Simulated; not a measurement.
# CeCl2CN, r2SCAN: a self-consistent calculation at fixed positions

Program: an electronic-structure code (development build), plane waves with its own PAW datasets. The system is an isolated atom, molecule or cluster in a periodic box.

## Input

Lengths are in Å, energies in eV and positions fractional. Keys for the starting density, mixing and convergence are left out.

```yaml
crystal:
  lattice:
    - [18.258831, 0.0, 0.0]
    - [0.0, 18.258831, 0.0]
    - [0.0, 0.0, 18.258831]
  atoms:
    - { symbol: Ce, position: [0.5, 0.5, 0.5], spin: 1 }
    - { symbol: Cl, position: [0.655951894, 0.5, 0.5] }
    - { symbol: Cl, position: [0.422024053, 0.635058302, 0.5] }
    - { symbol: C, position: [0.425317665, 0.370646402, 0.5] }
    - { symbol: "N", position: [0.393552214, 0.315627026, 0.5] }
kpoints:
  mp_grid: { grid: [1, 1, 1], shift: [0.0, 0.0, 0.0] }
magnetization:
  spin_polarized: true
scf:
  occupations: { method: fermi_dirac }
hamiltonian:
  pseudopotentials: { kind: paw }
  xc: r2scan
basis:
  ecutwfc: 500
```

## Result

- Free energy: -9396.2728 eV per cell, -1879.2546 eV per atom (its zero depends on the PAW datasets)
- Energy extrapolated to zero smearing: -9396.2672 eV per cell
- Valence electrons: 35
- k-points at the start of the run: 1
- Spin: collinear
- Total spin moment of the cell: about 1.0 μB

Electrons near each atom are the smooth valence density's integral over a sphere (radii in Å: Ce 1.40, Cl 1.28, C 1.06, N 1.02). The spheres may overlap, only waves up to 11 Å⁻¹ are summed, and the values aren't ionic charges. The spin moments are the program's own, from other spheres that don't overlap.

| Atom | Electrons | Spin moment, μB |
|---|---|---|
| Ce 1 | 9.08 | 1.02 |
| Cl 2 | 6.14 | -0.03 |
| Cl 3 | 6.14 | -0.03 |
| C 4 | 4.58 | 0.00 |
| N 5 | 5.22 | 0.00 |

Long-wave Fourier components of the smooth valence density, as its integral over the cell times exp(-iG·r), in electrons:

| h k l | d, Å | Re | Im |
|---|---|---|---|
| 0 0 1 | 18.259 | -34.3 | 0.00 |
| 0 1 0 | 18.259 | -27.4 | -2.33 |
| 1 0 0 | 18.259 | -28.7 | -2.48 |
| 0 1 1 | 12.911 | 26.9 | 2.33 |
| 0 1 -1 | 12.911 | 26.9 | 2.33 |
| 1 0 1 | 12.911 | 28.1 | 2.46 |
| 1 0 -1 | 12.911 | 28.1 | 2.46 |
| 1 1 0 | 12.911 | 20.6 | 0.46 |
| 1 -1 0 | 12.911 | 24.2 | -2.76 |
| 1 1 1 | 10.542 | -20.2 | -0.50 |
| 1 1 -1 | 10.542 | -20.2 | -0.50 |
| 1 -1 1 | 10.542 | -23.7 | 2.72 |
| 1 -1 -1 | 10.542 | -23.7 | 2.72 |
| 0 0 2 | 9.129 | 32.4 | 0.00 |

This state isn't known to be the ground state.
